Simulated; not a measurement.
# Au4Lu3, PBE: a self-consistent calculation at fixed positions

Program: an electronic-structure code (development build), plane waves with its own PAW datasets. The cell is a crystal's, with a point defect. It was generated, and needn't be a real material.

## Input

Lengths are in Å, energies in eV and positions fractional. Keys for the starting density, mixing and convergence are left out.

```yaml
crystal:
  lattice:
    - [3.401603, 3.508133, -3.411669]
    - [-3.508565, 3.745794, 3.542368]
    - [3.593909, 0.011868, 3.615844]
  atoms:
    - { symbol: Au, position: [0.000899, 0.026798, 0.000786] }
    - { symbol: Au, position: [0.55931, 0.552687, 0.05453] }
    - { symbol: Au, position: [0.749818, 0.269969, 0.561442] }
    - { symbol: Au, position: [0.281957, 0.736017, 0.478825] }
    - { symbol: Lu, position: [0.274788, 0.251364, 0.540692] }
    - { symbol: Lu, position: [0.504783, 0.012822, 0.979089] }
    - { symbol: Lu, position: [0.001858, 0.533779, 0.026328] }
kpoints:
  mp_grid: { grid: [3, 3, 4], shift: [0.0, 0.0, 0.0] }
magnetization:
  spin_polarized: false
scf:
  occupations: { method: gaussian, width: 0.0153 }
  lower_state_search: "off"
hamiltonian:
  pseudopotentials: { kind: paw }
  xc: pbe
basis:
  ecutwfc: 420
```

## Result

- Free energy: -96798.2811 eV per cell, -13828.3259 eV per atom (its zero depends on the PAW datasets)
- Energy extrapolated to zero smearing: -96798.2811 eV per cell
- Valence electrons: 151
- k-points at the start of the run: 19
- Spin: not polarised

Electrons near each atom are the smooth valence density's integral over a sphere (radii in Å: Au 1.40, Lu 1.40). The spheres may overlap, only waves up to 11 Å⁻¹ are summed, and the values aren't ionic charges.

| Atom | Electrons |
|---|---|
| Au 1 | 17.82 |
| Au 2 | 17.81 |
| Au 3 | 17.84 |
| Au 4 | 17.80 |
| Lu 5 | 22.77 |
| Lu 6 | 22.82 |
| Lu 7 | 22.80 |

Long-wave Fourier components of the smooth valence density, as its integral over the cell times exp(-iG·r), in electrons:

| h k l | d, Å | Re | Im |
|---|---|---|---|
| 0 1 0 | 5.963 | -2.64 | -16.6 |
| 1 0 0 | 5.699 | -5.60 | -15.0 |
| 0 0 1 | 5.098 | 21.9 | 3.18 |
| 1 -1 0 | 4.898 | -20.3 | -4.04 |
| 0 1 1 | 3.889 | 19.3 | 31.7 |
| 0 1 -1 | 3.861 | -9.65 | 12.6 |
| 1 0 -1 | 3.800 | 7.98 | 25.8 |
| 1 0 1 | 3.799 | 6.59 | 22.2 |
| 1 1 0 | 3.624 | -5.26 | -4.92 |
| 1 -1 -1 | 3.542 | -5.00 | 0.05 |
| 1 -1 1 | 3.521 | -2.66 | -5.10 |
| 1 -2 0 | 3.031 | 8.20 | 21.7 |
| 0 2 0 | 2.981 | 12.7 | -19.6 |
| 1 1 1 | 2.960 | -21.6 | -7.64 |

This state isn't known to be the ground state.
